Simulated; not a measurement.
# La2Se2F2, r2SCAN: a self-consistent calculation at fixed positions

Program: an electronic-structure code (development build), plane waves with its own PAW datasets. The cell is a known structure type with other elements put in, at an estimated volume. It was generated, and needn't be a real material.

## Input

Lengths are in Å, energies in eV and positions fractional. Keys for the starting density, mixing and convergence are left out.

```yaml
crystal:
  lattice:
    - [4.116731, 0.0, 0.0]
    - [0.0, 4.116731, 0.0]
    - [0.0, 0.0, 7.13042]
  atoms:
    - { symbol: La, position: [0.25, 0.25, 0.23005] }
    - { symbol: La, position: [0.75, 0.75, 0.76995] }
    - { symbol: Se, position: [0.25, 0.25, 0.6504] }
    - { symbol: Se, position: [0.75, 0.75, 0.3496] }
    - { symbol: F, position: [0.75, 0.25, 0.0] }
    - { symbol: F, position: [0.25, 0.75, 0.0] }
kpoints:
  mp_grid: { grid: [5, 5, 3], shift: [0.0, 0.0, 0.5] }
magnetization:
  spin_polarized: false
scf:
  occupations: { method: fermi_dirac }
  lower_state_search: "off"
hamiltonian:
  pseudopotentials: { kind: paw }
  xc: r2scan
basis:
  ecutwfc: 500
```

## Result

- Free energy: -25119.2443 eV per cell, -4186.5407 eV per atom (its zero depends on the PAW datasets)
- Energy extrapolated to zero smearing: -25119.2442 eV per cell
- Valence electrons: 68
- k-points at the start of the run: 12
- Spin: not polarised

Electrons near each atom are the smooth valence density's integral over a sphere (radii in Å: La 1.40, Se 1.40, F 0.96). The spheres may overlap, only waves up to 11 Å⁻¹ are summed, and the values aren't ionic charges.

| Atom | Electrons |
|---|---|
| La 1 | 8.11 |
| La 2 | 8.11 |
| Se 3 | 15.21 |
| Se 4 | 15.21 |
| F 5 | 6.74 |
| F 6 | 6.74 |

Long-wave Fourier components of the smooth valence density, as its integral over the cell times exp(-iG·r), in electrons:

| h k l | d, Å | Re | Im |
|---|---|---|---|
| 0 0 1 | 7.130 | -1.82 | 0.00 |
| 0 0 2 | 3.565 | -5.72 | 0.00 |
| 0 1 1 | 3.565 | 9.56 | 0.00 |
| 0 1 -1 | 3.565 | -9.56 | 0.00 |
| 1 0 1 | 3.565 | 9.56 | 0.00 |
| 1 0 -1 | 3.565 | -9.56 | 0.00 |
| 1 1 0 | 2.911 | -18.2 | 0.00 |
| 1 -1 0 | 2.911 | 18.2 | 0.00 |
| 0 1 2 | 2.695 | -20.9 | 0.00 |
| 0 1 -2 | 2.695 | 20.9 | 0.00 |
| 1 0 2 | 2.695 | -20.9 | 0.00 |
| 1 0 -2 | 2.695 | 20.9 | 0.00 |
| 1 1 1 | 2.695 | 21.5 | 0.00 |
| 1 1 -1 | 2.695 | 21.5 | 0.00 |

This state isn't known to be the ground state.
